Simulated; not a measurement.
# Rh6Nd2, PBE: a self-consistent calculation at fixed positions

Program: an electronic-structure code (development build), plane waves with its own PAW datasets. The cell is a known structure type with other elements put in, at an estimated volume. It was generated, and needn't be a real material.

## Input

Lengths are in Å, energies in eV and positions fractional. Keys for the starting density, mixing and convergence are left out.

```yaml
crystal:
  lattice:
    - [2.890728, 5.006886, 0.0]
    - [-2.890728, 5.006886, 0.0]
    - [0.0, 0.0, 4.620318]
  atoms:
    - { symbol: Rh, position: [0.833, 0.833, 0.25] }
    - { symbol: Rh, position: [0.167, 0.666, 0.75] }
    - { symbol: Rh, position: [0.334, 0.833, 0.25] }
    - { symbol: Rh, position: [0.167, 0.167, 0.75] }
    - { symbol: Rh, position: [0.833, 0.334, 0.25] }
    - { symbol: Rh, position: [0.666, 0.167, 0.75] }
    - { symbol: Nd, position: [0.3333, 0.3334, 0.25] }
    - { symbol: Nd, position: [0.6666, 0.6667, 0.75] }
kpoints:
  mp_grid: { grid: [4, 4, 4], shift: [0.0, 0.0, 0.5] }
magnetization:
  spin_polarized: false
scf:
  occupations: { method: methfessel_paxton, width: 0.0168 }
  lower_state_search: "off"
hamiltonian:
  pseudopotentials: { kind: paw }
  xc: pbe
basis:
  ecutwfc: 420
```

## Result

- Free energy: -53079.8854 eV per cell, -6634.9857 eV per atom (its zero depends on the PAW datasets)
- Energy extrapolated to zero smearing: -53079.8851 eV per cell
- Valence electrons: 130
- k-points at the start of the run: 14
- Spin: not polarised

Electrons near each atom are the smooth valence density's integral over a sphere (radii in Å: Rh 1.40, Nd 1.40). The spheres may overlap, only waves up to 11 Å⁻¹ are summed, and the values aren't ionic charges.

| Atom | Electrons |
|---|---|
| Rh 1 | 16.25 |
| Rh 2 | 16.25 |
| Rh 3 | 16.25 |
| Rh 4 | 16.25 |
| Rh 5 | 16.25 |
| Rh 6 | 16.25 |
| Nd 7 | 11.86 |
| Nd 8 | 11.86 |

Long-wave Fourier components of the smooth valence density, as its integral over the cell times exp(-iG·r), in electrons:

| h k l | d, Å | Re | Im |
|---|---|---|---|
| 0 1 0 | 5.007 | 3.67 | 0.00 |
| 1 0 0 | 5.007 | 3.67 | 0.00 |
| 1 1 0 | 5.007 | 3.68 | 0.00 |
| 0 1 1 | 3.396 | 7.38 | 0.00 |
| 0 1 -1 | 3.396 | -7.38 | 0.00 |
| 1 0 1 | 3.396 | 7.38 | 0.00 |
| 1 0 -1 | 3.396 | -7.38 | 0.00 |
| 1 1 1 | 3.396 | -7.38 | 0.00 |
| 1 1 -1 | 3.396 | 7.38 | 0.00 |
| 1 -1 0 | 2.891 | -8.31 | 0.01 |
| 1 2 0 | 2.891 | -8.31 | 0.00 |
| 2 1 0 | 2.891 | -8.31 | 0.00 |
| 0 2 0 | 2.503 | -31.8 | 0.00 |
| 2 0 0 | 2.503 | -31.8 | 0.00 |

This state isn't known to be the ground state.
